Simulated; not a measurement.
# ScMn4Al8, PBE: a self-consistent calculation at fixed positions

Program: an electronic-structure code (development build), plane waves with its own PAW datasets. The cell is strained, with displaced atoms. It was generated, and needn't be a real material.

## Input

Lengths are in Å, energies in eV and positions fractional. Keys for the starting density, mixing and convergence are left out.

```yaml
crystal:
  lattice:
    - [0.007037, -0.109458, 5.123396]
    - [4.452826, -4.503657, 2.662634]
    - [4.412455, 4.470323, -2.650441]
  atoms:
    - { symbol: Sc, position: [0.981636, 0.011702, 0.999955] }
    - { symbol: Mn, position: [0.499922, 0.977647, 0.50264] }
    - { symbol: Mn, position: [0.486179, 0.515534, 0.993669] }
    - { symbol: Mn, position: [0.040693, 0.961822, 0.502356] }
    - { symbol: Mn, position: [0.988021, 0.506211, 0.994847] }
    - { symbol: Al, position: [0.511342, 0.767674, 0.778427] }
    - { symbol: Al, position: [0.275391, 0.22446, 0.781226] }
    - { symbol: Al, position: [0.540926, 0.217146, 0.247814] }
    - { symbol: Al, position: [0.706372, 0.765615, 0.198197] }
    - { symbol: Al, position: [0.003935, 0.303896, 0.318197] }
    - { symbol: Al, position: [0.352196, 0.664292, 0.344677] }
    - { symbol: Al, position: [0.002268, 0.634724, 0.663539] }
    - { symbol: Al, position: [0.677427, 0.329075, 0.696782] }
kpoints:
  mp_grid: { grid: [4, 3, 3], shift: [0.0, 0.0, 0.0] }
magnetization:
  spin_polarized: false
scf:
  occupations: { method: fermi_dirac }
  lower_state_search: "off"
hamiltonian:
  pseudopotentials: { kind: paw }
  xc: pbe
basis:
  ecutwfc: 420
```

## Result

- Free energy: -22033.8423 eV per cell, -1694.9109 eV per atom (its zero depends on the PAW datasets)
- Energy extrapolated to zero smearing: -22033.6596 eV per cell
- Valence electrons: 95
- k-points at the start of the run: 19
- Spin: not polarised

Electrons near each atom are the smooth valence density's integral over a sphere (radii in Å: Sc 1.40, Mn 1.40, Al 1.40). The spheres may overlap, only waves up to 11 Å⁻¹ are summed, and the values aren't ionic charges.

| Atom | Electrons |
|---|---|
| Sc 1 | 9.47 |
| Mn 2 | 14.75 |
| Mn 3 | 14.85 |
| Mn 4 | 14.79 |
| Mn 5 | 14.85 |
| Al 6 | 2.54 |
| Al 7 | 2.30 |
| Al 8 | 2.24 |
| Al 9 | 2.39 |
| Al 10 | 2.22 |
| Al 11 | 2.27 |
| Al 12 | 2.22 |
| Al 13 | 2.23 |

Long-wave Fourier components of the smooth valence density, as its integral over the cell times exp(-iG·r), in electrons:

| h k l | d, Å | Re | Im |
|---|---|---|---|
| 0 1 0 | 6.290 | 6.01 | 6.00 |
| 0 0 1 | 6.243 | 7.12 | 1.61 |
| 1 1 -1 | 4.517 | 6.36 | 2.04 |
| 1 1 0 | 4.438 | 6.75 | -2.96 |
| 0 1 1 | 4.433 | -40.3 | -4.50 |
| 0 1 -1 | 4.429 | -40.0 | -2.50 |
| 1 0 -1 | 4.429 | 6.66 | 4.43 |
| 1 0 0 | 4.353 | 5.70 | -1.85 |
| 1 2 -1 | 3.201 | 6.23 | 1.41 |
| 1 1 -2 | 3.185 | 6.43 | -2.41 |
| 1 2 0 | 3.173 | 6.91 | 0.02 |
| 1 0 -2 | 3.154 | 5.91 | -1.97 |
| 0 2 0 | 3.145 | 43.8 | 3.58 |
| 0 0 2 | 3.122 | 45.5 | 1.12 |

This state isn't known to be the ground state.
